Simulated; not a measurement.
# Ru2Pr2Si2, PBE: a self-consistent calculation at fixed positions

Program: an electronic-structure code (development build), plane waves with its own PAW datasets. The cell matches entry 1536472 of the Crystallography Open Database, at 1.036 times its volume per atom.

## Input

Lengths are in Å, energies in eV and positions fractional. Keys for the starting density, mixing and convergence are left out.

```yaml
crystal:
  lattice:
    - [4.241547, 0.0, 0.0]
    - [0.0, 4.241547, 0.0]
    - [0.0, 0.0, 6.961318]
  atoms:
    - { symbol: Ru, position: [0.75, 0.25, 0.0] }
    - { symbol: Ru, position: [0.25, 0.75, 0.0] }
    - { symbol: Pr, position: [0.25, 0.25, 0.676] }
    - { symbol: Pr, position: [0.75, 0.75, 0.324] }
    - { symbol: Si, position: [0.25, 0.25, 0.173] }
    - { symbol: Si, position: [0.75, 0.75, 0.827] }
kpoints:
  mp_grid: { grid: [4, 4, 3], shift: [0.5, 0.5, 0.0] }
magnetization:
  spin_polarized: false
scf:
  occupations: { method: fermi_dirac }
  lower_state_search: "off"
hamiltonian:
  pseudopotentials: { kind: paw }
  xc: pbe
basis:
  ecutwfc: 420
```

## Result

- Free energy: -26901.7125 eV per cell, -4483.6188 eV per atom (its zero depends on the PAW datasets)
- Energy extrapolated to zero smearing: -26901.2916 eV per cell
- Valence electrons: 66
- k-points at the start of the run: 6
- Spin: not polarised

Electrons near each atom are the smooth valence density's integral over a sphere (radii in Å: Ru 1.40, Pr 1.40, Si 1.40). The spheres may overlap, only waves up to 11 Å⁻¹ are summed, and the values aren't ionic charges.

| Atom | Electrons |
|---|---|
| Ru 1 | 15.39 |
| Ru 2 | 15.39 |
| Pr 3 | 10.43 |
| Pr 4 | 10.43 |
| Si 5 | 3.72 |
| Si 6 | 3.72 |

Long-wave Fourier components of the smooth valence density, as its integral over the cell times exp(-iG·r), in electrons:

| h k l | d, Å | Re | Im |
|---|---|---|---|
| 0 0 1 | 6.961 | 22.3 | 0.00 |
| 0 1 1 | 3.622 | 9.62 | 0.00 |
| 0 1 -1 | 3.622 | -9.62 | 0.00 |
| 1 0 1 | 3.622 | 9.62 | 0.00 |
| 1 0 -1 | 3.622 | -9.62 | 0.00 |
| 0 0 2 | 3.481 | 11.7 | 0.00 |
| 1 1 0 | 2.999 | 6.05 | 0.00 |
| 1 -1 0 | 2.999 | -6.05 | 0.00 |
| 1 1 1 | 2.755 | 21.4 | 0.00 |
| 1 1 -1 | 2.755 | 21.4 | 0.00 |
| 1 -1 1 | 2.755 | -21.4 | 0.00 |
| 1 -1 -1 | 2.755 | -21.4 | 0.00 |
| 0 1 2 | 2.691 | -8.68 | 0.00 |
| 0 1 -2 | 2.691 | 8.68 | 0.00 |

This state isn't known to be the ground state.
